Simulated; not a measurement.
# NaRb3Be2Cl8, r2SCAN: a self-consistent calculation at fixed positions

Program: an electronic-structure code (development build), plane waves with its own PAW datasets. The cell is a known structure type with other elements put in, at an estimated volume. It was generated, and needn't be a real material.

## Input

Lengths are in Å, energies in eV and positions fractional. Keys for the starting density, mixing and convergence are left out.

```yaml
crystal:
  lattice:
    - [6.588204, 0.0, 0.0]
    - [-3.294102, 5.705555, 0.0]
    - [0.0, 0.0, 8.575447]
  atoms:
    - { symbol: Na, position: [0.0, 0.0, 0.0] }
    - { symbol: Rb, position: [0.0, 0.0, 0.5] }
    - { symbol: Rb, position: [0.3333, 0.6667, 0.145] }
    - { symbol: Rb, position: [0.6667, 0.3333, 0.855] }
    - { symbol: Be, position: [0.3333, 0.6667, 0.743] }
    - { symbol: Be, position: [0.6667, 0.3333, 0.257] }
    - { symbol: Cl, position: [0.3333, 0.6667, 0.542] }
    - { symbol: Cl, position: [0.6667, 0.3333, 0.458] }
    - { symbol: Cl, position: [0.188, 0.812, 0.827] }
    - { symbol: Cl, position: [0.188, 0.376, 0.827] }
    - { symbol: Cl, position: [0.624, 0.812, 0.827] }
    - { symbol: Cl, position: [0.812, 0.188, 0.173] }
    - { symbol: Cl, position: [0.376, 0.188, 0.173] }
    - { symbol: Cl, position: [0.812, 0.624, 0.173] }
kpoints:
  mp_grid: { grid: [3, 3, 2], shift: [0.0, 0.0, 0.5] }
magnetization:
  spin_polarized: false
scf:
  occupations: { method: fermi_dirac }
  lower_state_search: "off"
hamiltonian:
  pseudopotentials: { kind: paw }
  xc: r2scan
basis:
  ecutwfc: 500
```

## Result

- Free energy: -20201.3942 eV per cell, -1442.9567 eV per atom (its zero depends on the PAW datasets)
- Energy extrapolated to zero smearing: -20201.3942 eV per cell
- Valence electrons: 96
- k-points at the start of the run: 6
- Spin: not polarised

Electrons near each atom are the smooth valence density's integral over a sphere (radii in Å: Na 1.40, Rb 1.40, Be 1.31, Cl 1.28). The spheres may overlap, only waves up to 11 Å⁻¹ are summed, and the values aren't ionic charges.

| Atom | Electrons |
|---|---|
| Na 1 | 8.43 |
| Rb 2 | 7.43 |
| Rb 3 | 7.48 |
| Rb 4 | 7.48 |
| Be 5 | 4.55 |
| Be 6 | 4.55 |
| Cl 7 | 6.43 |
| Cl 8 | 6.43 |
| Cl 9 | 6.45 |
| Cl 10 | 6.45 |
| Cl 11 | 6.45 |
| Cl 12 | 6.45 |
| Cl 13 | 6.45 |
| Cl 14 | 6.45 |

Long-wave Fourier components of the smooth valence density, as its integral over the cell times exp(-iG·r), in electrons:

| h k l | d, Å | Re | Im |
|---|---|---|---|
| 0 0 1 | 8.575 | 15.7 | 0.00 |
| 0 1 0 | 5.706 | 1.25 | 0.00 |
| 1 0 0 | 5.706 | 1.25 | 0.00 |
| 1 -1 0 | 5.706 | 1.23 | 0.00 |
| 0 1 1 | 4.750 | -3.74 | 0.00 |
| 0 1 -1 | 4.750 | 9.90 | 0.00 |
| 1 0 1 | 4.750 | 9.90 | 0.00 |
| 1 0 -1 | 4.750 | -3.74 | 0.00 |
| 1 -1 1 | 4.750 | -3.74 | 0.00 |
| 1 -1 -1 | 4.750 | 9.90 | 0.00 |
| 0 1 2 | 3.428 | 13.9 | 0.00 |
| 0 1 -2 | 3.428 | 5.77 | 0.00 |
| 1 0 2 | 3.428 | 5.77 | 0.00 |
| 1 0 -2 | 3.428 | 13.9 | 0.00 |

This state isn't known to be the ground state.
